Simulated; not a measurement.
# C4O8, r2SCAN: a self-consistent calculation at fixed positions

Program: an electronic-structure code (development build), plane waves with its own PAW datasets. The cell is strained, with displaced atoms. It was generated, and needn't be a real material.

## Input

Lengths are in Å, energies in eV and positions fractional. Keys for the starting density, mixing and convergence are left out.

```yaml
crystal:
  lattice:
    - [5.68981965, -0.00691794, -0.01443516]
    - [-0.00691794, 5.71145935, -0.00346222]
    - [-0.01443516, -0.00346222, 5.68352818]
  atoms:
    - { symbol: C, position: [0.00224915, 0.00226766, 0.00065563] }
    - { symbol: C, position: [0.50039569, 0.99644174, 0.49856132] }
    - { symbol: C, position: [0.49665108, 0.50027207, 0.99843354] }
    - { symbol: C, position: [0.00271476, 0.49865728, 0.50139317] }
    - { symbol: O, position: [0.10780138, 0.10913381, 0.11235429] }
    - { symbol: O, position: [0.39340005, 0.89207829, 0.61024355] }
    - { symbol: O, position: [0.61013894, 0.39215935, 0.89095176] }
    - { symbol: O, position: [0.89130344, 0.60628973, 0.39199347] }
    - { symbol: O, position: [0.88889981, 0.8879421, 0.89105097] }
    - { symbol: O, position: [0.60884036, 0.10666147, 0.39347096] }
    - { symbol: O, position: [0.39546955, 0.60962623, 0.11105591] }
    - { symbol: O, position: [0.10924727, 0.39183904, 0.61175784] }
kpoints:
  mp_grid: { grid: [3, 3, 3], shift: [0.0, 0.0, 0.5] }
magnetization:
  spin_polarized: false
scf:
  occupations: { method: fermi_dirac, width: 0.0337 }
  lower_state_search: "off"
hamiltonian:
  pseudopotentials: { kind: paw }
  xc: r2scan
basis:
  ecutwfc: 500
```

## Result

- Free energy: -5546.7598 eV per cell, -462.2300 eV per atom (its zero depends on the PAW datasets)
- Energy extrapolated to zero smearing: -5546.7598 eV per cell
- Valence electrons: 64
- k-points at the start of the run: 14
- Spin: not polarised

Electrons near each atom are the smooth valence density's integral over a sphere (radii in Å: C 1.06, O 0.95). The spheres may overlap, only waves up to 11 Å⁻¹ are summed, and the values aren't ionic charges.

| Atom | Electrons |
|---|---|
| C 1 | 6.90 |
| C 2 | 7.13 |
| C 3 | 7.01 |
| C 4 | 7.05 |
| O 5 | 6.25 |
| O 6 | 6.26 |
| O 7 | 6.21 |
| O 8 | 6.22 |
| O 9 | 6.16 |
| O 10 | 6.25 |
| O 11 | 6.25 |
| O 12 | 6.26 |

Long-wave Fourier components of the smooth valence density, as its integral over the cell times exp(-iG·r), in electrons:

| h k l | d, Å | Re | Im |
|---|---|---|---|
| 0 1 0 | 5.711 | -0.09 | 0.13 |
| 1 0 0 | 5.690 | -0.16 | 0.17 |
| 0 0 1 | 5.684 | -0.12 | 0.09 |
| 1 -1 0 | 4.036 | -0.01 | 0.28 |
| 1 0 -1 | 4.031 | 0.07 | 0.10 |
| 0 1 -1 | 4.031 | -0.10 | 0.21 |
| 0 1 1 | 4.026 | -0.16 | -0.09 |
| 1 1 0 | 4.026 | -0.33 | -0.26 |
| 1 0 1 | 4.011 | -0.06 | 0.05 |
| 1 -1 -1 | 3.295 | 26.3 | 0.07 |
| 1 1 -1 | 3.292 | 26.5 | 0.17 |
| 1 -1 1 | 3.286 | 26.4 | -0.33 |
| 1 1 1 | 3.278 | 25.9 | -0.38 |
| 0 2 0 | 2.856 | 14.9 | 0.10 |

This state isn't known to be the ground state.
